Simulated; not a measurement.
# Tl2Au2Ga2Se6, a composed functional: a self-consistent calculation at fixed positions

Program: an electronic-structure code (development build), plane waves with its own PAW datasets. The cell is a known structure type with other elements put in, then strained and with its atoms displaced. It was generated, and needn't be a real material.

## Input

Lengths are in Å, energies in eV and positions fractional. Keys for the starting density, mixing and convergence are left out.

```yaml
crystal:
  lattice:
    - [6.033802, 3.612406, -0.026186]
    - [5.978526, -3.518011, -0.010874]
    - [-1.906477, -3.564775, -7.141325]
  atoms:
    - { symbol: Tl, position: [0.047839, 0.276852, 0.766698] }
    - { symbol: Tl, position: [0.937101, 0.706626, 0.232181] }
    - { symbol: Au, position: [0.26792, 0.748837, 0.0177] }
    - { symbol: Au, position: [0.767827, 0.245891, 0.996156] }
    - { symbol: Ga, position: [0.38791, 0.018878, 0.367445] }
    - { symbol: Ga, position: [0.613575, 0.957488, 0.649332] }
    - { symbol: Se, position: [0.420603, 0.243201, 0.185163] }
    - { symbol: Se, position: [0.564415, 0.782009, 0.808622] }
    - { symbol: Se, position: [0.003076, 0.809661, 0.679357] }
    - { symbol: Se, position: [0.519824, 0.686976, 0.328886] }
    - { symbol: Se, position: [0.993385, 0.197941, 0.330264] }
    - { symbol: Se, position: [0.47338, 0.331707, 0.670564] }
kpoints:
  mp_grid: { grid: [4, 3, 3], shift: [0.5, 0.5, 0.5] }
magnetization:
  spin_polarized: false
scf:
  occupations: { method: fermi_dirac, width: 0.0212 }
  lower_state_search: "off"
hamiltonian:
  pseudopotentials: { kind: paw }
  xc: { exchange: rpw86, correlation: lda }
basis:
  ecutwfc: 420
```

## Result

- Free energy: -90829.2220 eV per cell, -7569.1018 eV per atom (its zero depends on the PAW datasets)
- Energy extrapolated to zero smearing: -90829.2142 eV per cell
- Valence electrons: 186
- k-points at the start of the run: 18
- Spin: not polarised

Electrons near each atom are the smooth valence density's integral over a sphere (radii in Å: Tl 1.40, Au 1.40, Ga 1.40, Se 1.40). The spheres may overlap, only waves up to 11 Å⁻¹ are summed, and the values aren't ionic charges.

| Atom | Electrons |
|---|---|
| Tl 1 | 11.17 |
| Tl 2 | 11.16 |
| Au 3 | 17.92 |
| Au 4 | 17.88 |
| Ga 5 | 12.97 |
| Ga 6 | 13.14 |
| Se 7 | 14.98 |
| Se 8 | 15.31 |
| Se 9 | 15.08 |
| Se 10 | 15.38 |
| Se 11 | 15.10 |
| Se 12 | 15.08 |

Long-wave Fourier components of the smooth valence density, as its integral over the cell times exp(-iG·r), in electrons:

| h k l | d, Å | Re | Im |
|---|---|---|---|
| 0 0 1 | 7.155 | 5.39 | -0.09 |
| 1 0 -1 | 5.910 | 17.7 | 0.39 |
| 0 1 0 | 5.848 | 19.0 | 1.63 |
| 1 1 0 | 5.813 | 5.27 | -5.63 |
| 1 0 0 | 5.384 | -22.7 | -0.46 |
| 0 1 1 | 5.311 | -19.6 | 1.98 |
| 1 1 -1 | 5.195 | 44.4 | 0.14 |
| 1 1 1 | 4.042 | 9.83 | -0.72 |
| 1 0 -2 | 4.022 | 3.15 | -2.31 |
| 0 1 -1 | 4.013 | -1.88 | -3.62 |
| 0 0 2 | 3.577 | -37.7 | -1.83 |
| 1 -1 -1 | 3.565 | -14.3 | 0.76 |
| 1 0 1 | 3.548 | -8.93 | -0.01 |
| 0 1 2 | 3.520 | -7.16 | 0.37 |

This state isn't known to be the ground state.
